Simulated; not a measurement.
# NaS, a composed functional: a self-consistent calculation at fixed positions

Program: an electronic-structure code (development build), plane waves with its own PAW datasets. The cell is a known structure type with other elements put in, at an estimated volume. It was generated, and needn't be a real material.

## Input

Lengths are in Å, energies in eV and positions fractional. Keys for the starting density, mixing and convergence are left out.

```yaml
crystal:
  lattice:
    - [0.0, 2.828951, 2.828951]
    - [2.828951, 0.0, 2.828951]
    - [2.828951, 2.828951, 0.0]
  atoms:
    - { symbol: Na, position: [0.0, 0.0, 0.0] }
    - { symbol: S, position: [0.5, 0.5, 0.5] }
kpoints:
  mp_grid: { grid: [6, 6, 6], shift: [0.0, 0.0, 0.0] }
magnetization:
  spin_polarized: false
scf:
  occupations: { method: cold, width: 0.0114 }
  lower_state_search: "off"
hamiltonian:
  pseudopotentials: { kind: paw }
  xc: { exchange: r2scan, correlation: pbesol }
basis:
  ecutwfc: 500
```

## Result

- Free energy: -2399.8455 eV per cell, -1199.9228 eV per atom (its zero depends on the PAW datasets)
- Energy extrapolated to zero smearing: -2399.8454 eV per cell
- Valence electrons: 15
- k-points at the start of the run: 16
- Spin: not polarised

Electrons near each atom are the smooth valence density's integral over a sphere (radii in Å: Na 1.40, S 1.32). The spheres may overlap, only waves up to 11 Å⁻¹ are summed, and the values aren't ionic charges.

| Atom | Electrons |
|---|---|
| Na 1 | 8.31 |
| S 2 | 5.07 |

Long-wave Fourier components of the smooth valence density, as its integral over the cell times exp(-iG·r), in electrons:

| h k l | d, Å | Re | Im |
|---|---|---|---|
| 0 0 1 | 3.267 | 3.90 | 0.00 |
| 0 1 0 | 3.267 | 3.90 | 0.00 |
| 1 0 0 | 3.267 | 3.90 | 0.00 |
| 1 1 1 | 3.267 | 3.90 | 0.00 |
| 0 1 1 | 2.829 | 8.79 | 0.00 |
| 1 0 1 | 2.829 | 8.79 | 0.00 |
| 1 1 0 | 2.829 | 8.79 | 0.00 |
| 0 1 -1 | 2.000 | 6.11 | 0.00 |
| 1 0 -1 | 2.000 | 6.11 | 0.00 |
| 1 1 2 | 2.000 | 6.11 | 0.00 |
| 1 2 1 | 2.000 | 6.11 | 0.00 |
| 1 -1 0 | 2.000 | 6.11 | 0.00 |
| 2 1 1 | 2.000 | 6.11 | 0.00 |
| 0 1 2 | 1.706 | 4.42 | 0.00 |

This state isn't known to be the ground state.
